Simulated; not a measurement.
# Br16Pa4, LDA: a self-consistent calculation at fixed positions

Program: an electronic-structure code (development build), plane waves with its own PAW datasets. The cell is strained, with displaced atoms. It was generated, and needn't be a real material.

## Input

Lengths are in Å, energies in eV and positions fractional. Keys for the starting density, mixing and convergence are left out.

```yaml
crystal:
  lattice:
    - [-0.200198, 8.389001, 7.555498]
    - [4.67148, -4.413371, 3.909462]
    - [4.455421, 4.205242, -3.900667]
  atoms:
    - { symbol: Br, position: [0.195724, 0.609561, 0.363846] }
    - { symbol: Br, position: [0.668931, 0.113045, 0.867431] }
    - { symbol: Br, position: [0.404446, 0.34858, 0.06463] }
    - { symbol: Br, position: [0.903928, 0.869647, 0.581303] }
    - { symbol: Br, position: [0.381091, 0.437962, 0.573294] }
    - { symbol: Br, position: [0.890986, 0.948986, 0.058378] }
    - { symbol: Br, position: [0.39798, 0.994247, 0.668457] }
    - { symbol: Br, position: [0.901103, 0.458507, 0.147327] }
    - { symbol: Br, position: [0.328469, 0.872617, 0.126234] }
    - { symbol: Br, position: [0.819462, 0.387549, 0.62897] }
    - { symbol: Br, position: [0.08343, 0.518001, 0.835503] }
    - { symbol: Br, position: [0.599864, 0.041464, 0.352932] }
    - { symbol: Br, position: [0.107688, 0.07322, 0.934098] }
    - { symbol: Br, position: [0.650633, 0.542821, 0.436937] }
    - { symbol: Br, position: [0.096752, 0.143349, 0.445088] }
    - { symbol: Br, position: [0.594221, 0.642015, 0.975236] }
    - { symbol: Pa, position: [0.056701, 0.784118, 0.170016] }
    - { symbol: Pa, position: [0.56163, 0.317537, 0.693007] }
    - { symbol: Pa, position: [0.421926, 0.6754, 0.302465] }
    - { symbol: Pa, position: [0.938818, 0.209807, 0.83601] }
kpoints:
  mp_grid: { grid: [2, 3, 3], shift: [0.0, 0.0, 0.5] }
magnetization:
  spin_polarized: false
scf:
  occupations: { method: fermi_dirac, width: 0.0537 }
  lower_state_search: "off"
hamiltonian:
  pseudopotentials: { kind: paw }
  xc: lda
basis:
  ecutwfc: 420
```

## Result

- Free energy: -96240.0539 eV per cell, -4812.0027 eV per atom (its zero depends on the PAW datasets)
- Energy extrapolated to zero smearing: -96239.7944 eV per cell
- Valence electrons: 164
- k-points at the start of the run: 10
- Spin: not polarised

Electrons near each atom are the smooth valence density's integral over a sphere (radii in Å: Br 1.40, Pa 1.40). The spheres may overlap, only waves up to 11 Å⁻¹ are summed, and the values aren't ionic charges.

| Atom | Electrons |
|---|---|
| Br 1 | 6.27 |
| Br 2 | 6.17 |
| Br 3 | 6.17 |
| Br 4 | 6.10 |
| Br 5 | 6.22 |
| Br 6 | 6.28 |
| Br 7 | 6.09 |
| Br 8 | 6.23 |
| Br 9 | 6.23 |
| Br 10 | 6.18 |
| Br 11 | 6.21 |
| Br 12 | 6.08 |
| Br 13 | 6.32 |
| Br 14 | 6.10 |
| Br 15 | 6.07 |
| Br 16 | 6.13 |
| Pa 17 | 9.77 |
| Pa 18 | 9.79 |
| Pa 19 | 9.85 |
| Pa 20 | 9.95 |

Long-wave Fourier components of the smooth valence density, as its integral over the cell times exp(-iG·r), in electrons:

| h k l | d, Å | Re | Im |
|---|---|---|---|
| 1 0 0 | 11.228 | 1.18 | 0.30 |
| 0 1 0 | 7.278 | -4.19 | -4.12 |
| 0 0 1 | 7.050 | 4.20 | 0.61 |
| 1 -1 0 | 6.367 | -1.36 | -0.53 |
| 1 0 1 | 6.074 | -0.31 | 1.47 |
| 1 1 0 | 5.877 | 27.1 | 0.70 |
| 1 0 -1 | 5.872 | 31.8 | -1.22 |
| 0 1 -1 | 5.783 | -26.8 | -1.24 |
| 2 0 0 | 5.614 | 28.4 | 2.98 |
| 1 -1 1 | 5.365 | 1.85 | 3.35 |
| 1 1 -1 | 4.943 | 0.00 | 0.78 |
| 2 -1 0 | 4.646 | 3.63 | 2.25 |
| 0 1 1 | 4.559 | 39.5 | 3.51 |
| 2 0 1 | 4.474 | 8.15 | 3.69 |

This state isn't known to be the ground state.
